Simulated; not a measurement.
# RbIO3, r2SCAN with spin-orbit coupling: a self-consistent calculation at fixed positions

Program: an electronic-structure code (development build), plane waves with its own PAW datasets. The cell matches entry 5910051 of the Crystallography Open Database, at 1.039 times its volume per atom.

## Input

Lengths are in Å, energies in eV and positions fractional. Keys for the starting density, mixing and convergence are left out.

```yaml
crystal:
  lattice:
    - [4.577359, 0.0, 0.0]
    - [0.0, 4.577359, 0.0]
    - [0.0, 0.0, 4.577359]
  atoms:
    - { symbol: Rb, position: [0.0, 0.0, 0.0] }
    - { symbol: I, position: [0.5, 0.5, 0.5] }
    - { symbol: O, position: [0.5, 0.5, 0.0] }
    - { symbol: O, position: [0.0, 0.5, 0.5] }
    - { symbol: O, position: [0.5, 0.0, 0.5] }
kpoints:
  mp_grid: { grid: [4, 4, 4], shift: [0.5, 0.5, 0.5] }
magnetization:
  noncollinear: true
  spin_orbit: true
scf:
  occupations: { method: fermi_dirac, width: 0.0698 }
hamiltonian:
  pseudopotentials: { kind: paw_fr }
  xc: r2scan
basis:
  ecutwfc: 500
```

## Result

- Free energy: -12490.0732 eV per cell, -2498.0146 eV per atom (its zero depends on the PAW datasets)
- Energy extrapolated to zero smearing: -12490.0731 eV per cell
- Valence electrons: 44
- k-points at the start of the run: 4
- Spin: spinor wavefunctions, with every site's spin moment under 0.01 μB

Electrons near each atom are the smooth valence density's integral over a sphere (radii in Å: Rb 1.40, I 1.40, O 0.95). The spheres may overlap, only waves up to 11 Å⁻¹ are summed, and the values aren't ionic charges.

| Atom | Electrons |
|---|---|
| Rb 1 | 7.45 |
| I 2 | 14.63 |
| O 3 | 5.47 |
| O 4 | 5.47 |
| O 5 | 5.47 |

Long-wave Fourier components of the smooth valence density, as the integral over the cell of the density times exp(-iG·r), in electrons:

| h k l | d, Å | Re | Im |
|---|---|---|---|
| 0 0 1 | 4.577 | -11.9 | 0.00 |
| 0 1 0 | 4.577 | -11.9 | 0.00 |
| 1 0 0 | 4.577 | -11.9 | 0.00 |
| 0 1 1 | 3.237 | 10.2 | 0.00 |
| 0 1 -1 | 3.237 | 10.2 | 0.00 |
| 1 0 1 | 3.237 | 10.2 | 0.00 |
| 1 0 -1 | 3.237 | 10.2 | 0.00 |
| 1 1 0 | 3.237 | 10.2 | 0.00 |
| 1 -1 0 | 3.237 | 10.2 | 0.00 |
| 1 1 1 | 2.643 | 6.77 | 0.00 |
| 1 1 -1 | 2.643 | 6.77 | 0.00 |
| 1 -1 1 | 2.643 | 6.77 | 0.00 |
| 1 -1 -1 | 2.643 | 6.77 | 0.00 |
| 0 0 2 | 2.289 | 20.8 | 0.00 |

This state isn't known to be the ground state.
